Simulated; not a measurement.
# Br2Be6S6, r2SCAN: a self-consistent calculation at fixed positions

Program: an electronic-structure code (development build), plane waves with its own PAW datasets. The cell is a known structure type with other elements put in, then strained and with its atoms displaced. It was generated, and needn't be a real material.

## Input

Lengths are in Å, energies in eV and positions fractional. Keys for the starting density, mixing and convergence are left out.

```yaml
crystal:
  lattice:
    - [6.131631, 0.222683, -0.119573]
    - [-0.251598, 6.142805, -0.069612]
    - [-0.610997, -0.611407, 6.111385]
  atoms:
    - { symbol: Br, position: [0.18942, 0.184046, 0.189549] }
    - { symbol: Br, position: [0.813053, 0.808591, 0.799425] }
    - { symbol: Be, position: [0.228297, 0.40429, 0.545376] }
    - { symbol: Be, position: [0.539291, 0.217308, 0.414122] }
    - { symbol: Be, position: [0.424001, 0.552337, 0.231512] }
    - { symbol: Be, position: [0.783668, 0.595075, 0.467345] }
    - { symbol: Be, position: [0.468024, 0.783869, 0.597216] }
    - { symbol: Be, position: [0.551601, 0.473025, 0.79205] }
    - { symbol: S, position: [0.377921, 0.140723, 0.726174] }
    - { symbol: S, position: [0.721721, 0.358318, 0.134925] }
    - { symbol: S, position: [0.108955, 0.733306, 0.368399] }
    - { symbol: S, position: [0.6049, 0.872925, 0.27824] }
    - { symbol: S, position: [0.272432, 0.636751, 0.855904] }
    - { symbol: S, position: [0.850168, 0.266356, 0.607412] }
kpoints:
  mp_grid: { grid: [3, 3, 3], shift: [0.5, 0.5, 0.0] }
magnetization:
  spin_polarized: false
scf:
  occupations: { method: gaussian, width: 0.1086 }
  lower_state_search: "off"
hamiltonian:
  pseudopotentials: { kind: paw }
  xc: r2scan
basis:
  ecutwfc: 500
```

## Result

- Free energy: -11583.4277 eV per cell, -827.3877 eV per atom (its zero depends on the PAW datasets)
- Energy extrapolated to zero smearing: -11583.4052 eV per cell
- Valence electrons: 62
- k-points at the start of the run: 14
- Spin: not polarised

Electrons near each atom are the smooth valence density's integral over a sphere (radii in Å: Br 1.40, Be 1.31, S 1.32). The spheres may overlap, only waves up to 11 Å⁻¹ are summed, and the values aren't ionic charges.

| Atom | Electrons |
|---|---|
| Br 1 | 6.09 |
| Br 2 | 6.15 |
| Be 3 | 1.86 |
| Be 4 | 2.03 |
| Be 5 | 1.77 |
| Be 6 | 1.89 |
| Be 7 | 1.85 |
| Be 8 | 1.98 |
| S 9 | 5.31 |
| S 10 | 5.22 |
| S 11 | 5.17 |
| S 12 | 5.30 |
| S 13 | 5.36 |
| S 14 | 5.25 |

Long-wave Fourier components of the smooth valence density, as its integral over the cell times exp(-iG·r), in electrons:

| h k l | d, Å | Re | Im |
|---|---|---|---|
| 0 1 0 | 6.113 | -0.86 | -0.08 |
| 0 0 1 | 6.091 | -3.16 | -0.04 |
| 1 0 0 | 6.090 | -2.80 | 0.25 |
| 1 0 -1 | 4.599 | -1.25 | -0.55 |
| 0 1 -1 | 4.567 | -0.01 | 0.59 |
| 1 -1 0 | 4.353 | -1.23 | -0.91 |
| 1 1 0 | 4.277 | -1.81 | 0.78 |
| 0 1 1 | 4.100 | -3.03 | -0.59 |
| 1 0 1 | 4.064 | -2.12 | -1.41 |
| 1 1 -1 | 3.801 | 5.69 | -0.40 |
| 1 -1 -1 | 3.561 | 4.14 | -0.68 |
| 1 -1 1 | 3.522 | 3.40 | 0.83 |
| 1 1 1 | 3.261 | -3.11 | -0.32 |
| 0 2 0 | 3.056 | -10.7 | -0.36 |

This state isn't known to be the ground state.
